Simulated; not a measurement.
# Bi2Fe2O6, PBE +U: a self-consistent calculation at fixed positions

Program: an electronic-structure code (development build), plane waves with its own PAW datasets. The cell matches entry 4501315 of the Crystallography Open Database, at 0.997 times its volume per atom.

## Input

Lengths are in Å, energies in eV and positions fractional. Keys for the starting density, mixing and convergence are left out.

```yaml
crystal:
  lattice:
    - [2.77922614, 1.60458285, 4.60748587]
    - [-2.77922614, 1.60458285, 4.60748587]
    - [0.0, -3.2091757, 4.60748587]
  symmetry: { detect: false, time_reversal: true }
  atoms:
    - { symbol: Bi, position: [0.0006, 0.0006, 0.0006] }
    - { symbol: Bi, position: [0.5006, 0.5006, 0.5006] }
    - { symbol: Fe, position: [0.2207, 0.2207, 0.2207], spin: 4.0 }
    - { symbol: Fe, position: [0.7207, 0.7207, 0.7207], spin: 4.0 }
    - { symbol: O, position: [0.4017, 0.5261, 0.936] }
    - { symbol: O, position: [0.936, 0.4017, 0.5261] }
    - { symbol: O, position: [0.5261, 0.936, 0.4017] }
    - { symbol: O, position: [0.436, 0.0261, 0.9017] }
    - { symbol: O, position: [0.0261, 0.9017, 0.436] }
    - { symbol: O, position: [0.9017, 0.436, 0.0261] }
kpoints:
  mp_grid: { grid: [4, 4, 4], shift: [0.5, 0.5, 0.5] }
magnetization:
  spin_polarized: true
scf:
  occupations: { method: fermi_dirac }
  lower_state_search: standard
hamiltonian:
  pseudopotentials: { kind: paw }
  xc: pbe
  hubbard:
    projectors: all-electron-ortho-atomic
    sites: [{ species: Fe, l: d, u_eff: 3.97 }]
basis:
  ecutwfc: 420
```

## Result

- Free energy: -37152.5553 eV per cell, -3715.2555 eV per atom (its zero depends on the PAW datasets)
- Energy extrapolated to zero smearing: -37152.5553 eV per cell
- Valence electrons: 98
- k-points at the start of the run: 32
- Spin: collinear
- Total spin moment of the cell: about 0.0 μB

Electrons near each atom are the smooth valence density's integral over a sphere (radii in Å: Bi 1.40, Fe 1.40, O 0.95). The spheres may overlap, only waves up to 11 Å⁻¹ are summed, and the values aren't ionic charges. The spin moments are the program's own, from other spheres that don't overlap.

| Atom | Electrons | Spin moment, μB |
|---|---|---|
| Bi 1 | 12.66 | 0.00 |
| Bi 2 | 12.66 | 0.00 |
| Fe 3 | 15.87 | 3.79 |
| Fe 4 | 15.87 | -3.79 |
| O 5 | 5.70 | 0.04 |
| O 6 | 5.70 | 0.04 |
| O 7 | 5.70 | 0.04 |
| O 8 | 5.70 | -0.04 |
| O 9 | 5.70 | -0.04 |
| O 10 | 5.70 | -0.04 |

Long-wave Fourier components of the smooth valence density, as its integral over the cell times exp(-iG·r), in electrons:

| h k l | d, Å | Re | Im |
|---|---|---|---|
| 0 1 1 | 3.950 | -9.98 | -15.9 |
| 1 0 1 | 3.950 | -9.98 | -15.9 |
| 1 1 0 | 3.950 | -9.98 | -15.9 |
| 1 1 2 | 2.807 | 25.7 | 8.48 |
| 1 2 1 | 2.807 | 25.7 | 8.48 |
| 2 1 1 | 2.807 | 25.7 | 8.48 |
| 1 -1 0 | 2.779 | 26.3 | 0.00 |
| 0 1 -1 | 2.779 | 26.3 | 0.00 |
| 1 0 -1 | 2.779 | 26.3 | 0.00 |
| 0 1 2 | 2.380 | -8.25 | 7.10 |
| 1 0 2 | 2.380 | 8.25 | -7.10 |
| 0 2 1 | 2.380 | 8.25 | -7.10 |
| 2 0 1 | 2.380 | -8.25 | 7.10 |
| 1 2 0 | 2.380 | -8.25 | 7.10 |

This state isn't known to be the ground state.
